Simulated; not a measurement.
# Ga9O6, a composed functional: a self-consistent calculation at fixed positions

Program: an electronic-structure code (development build), plane waves with its own PAW datasets. The cell is a known structure type with other elements put in, then strained and with its atoms displaced. It was generated, and needn't be a real material.

## Input

Lengths are in Å, energies in eV and positions fractional. Keys for the starting density, mixing and convergence are left out.

```yaml
crystal:
  lattice:
    - [2.853338, 5.281208, 0.047024]
    - [-2.909669, 5.31373, 0.201178]
    - [-0.124797, -3.398181, 5.31751]
  atoms:
    - { symbol: Ga, position: [0.008897, 0.013298, 0.032631] }
    - { symbol: Ga, position: [0.41196, 0.134212, 0.323146] }
    - { symbol: Ga, position: [0.782627, 0.428707, 0.34402] }
    - { symbol: Ga, position: [0.070137, 0.769925, 0.311516] }
    - { symbol: Ga, position: [0.570741, 0.891142, 0.665355] }
    - { symbol: Ga, position: [0.207182, 0.587546, 0.690795] }
    - { symbol: Ga, position: [0.896586, 0.21919, 0.701051] }
    - { symbol: Ga, position: [0.328305, 0.341633, 0.99786] }
    - { symbol: Ga, position: [0.694437, 0.66573, 0.03005] }
    - { symbol: O, position: [0.398003, 0.791028, 0.270778] }
    - { symbol: O, position: [0.038228, 0.445871, 0.261207] }
    - { symbol: O, position: [0.762182, 0.075955, 0.247175] }
    - { symbol: O, position: [0.626347, 0.192191, 0.746695] }
    - { symbol: O, position: [0.915458, 0.601028, 0.754931] }
    - { symbol: O, position: [0.258876, 0.895511, 0.751473] }
kpoints:
  mp_grid: { grid: [4, 4, 4], shift: [0.5, 0.0, 0.0] }
magnetization:
  spin_polarized: false
scf:
  occupations: { method: cold, width: 0.0577 }
  lower_state_search: "off"
hamiltonian:
  pseudopotentials: { kind: paw }
  xc: { exchange: r2scan, correlation: pbesol }
basis:
  ecutwfc: 500
```

## Result

- Free energy: -37559.9913 eV per cell, -2503.9994 eV per atom (its zero depends on the PAW datasets)
- Energy extrapolated to zero smearing: -37559.9912 eV per cell
- Valence electrons: 153
- k-points at the start of the run: 32
- Spin: not polarised

Electrons near each atom are the smooth valence density's integral over a sphere (radii in Å: Ga 1.40, O 0.95). The spheres may overlap, only waves up to 11 Å⁻¹ are summed, and the values aren't ionic charges.

| Atom | Electrons |
|---|---|
| Ga 1 | 12.46 |
| Ga 2 | 12.53 |
| Ga 3 | 12.64 |
| Ga 4 | 12.97 |
| Ga 5 | 12.83 |
| Ga 6 | 12.66 |
| Ga 7 | 12.68 |
| Ga 8 | 12.21 |
| Ga 9 | 12.41 |
| O 10 | 5.74 |
| O 11 | 5.85 |
| O 12 | 5.80 |
| O 13 | 5.81 |
| O 14 | 5.79 |
| O 15 | 5.74 |

Long-wave Fourier components of the smooth valence density, as its integral over the cell times exp(-iG·r), in electrons:

| h k l | d, Å | Re | Im |
|---|---|---|---|
| 0 0 1 | 5.390 | 4.07 | -3.15 |
| 1 1 -1 | 4.961 | 3.13 | -1.56 |
| 0 1 0 | 4.943 | 2.20 | 1.41 |
| 1 0 0 | 4.778 | 8.37 | 3.02 |
| 1 1 0 | 4.528 | -3.27 | 2.03 |
| 1 0 -1 | 4.322 | 2.15 | 0.62 |
| 0 1 -1 | 4.171 | 0.64 | -1.64 |
| 0 1 1 | 3.275 | -1.16 | -0.72 |
| 1 1 -2 | 3.141 | -2.70 | -2.69 |
| 1 0 1 | 3.117 | 2.75 | -3.68 |
| 1 2 -1 | 3.021 | -6.59 | -1.63 |
| 2 1 -1 | 2.996 | -14.9 | -5.46 |
| 1 -1 0 | 2.878 | -14.5 | -2.75 |
| 1 1 1 | 2.820 | -0.55 | 3.15 |

This state isn't known to be the ground state.
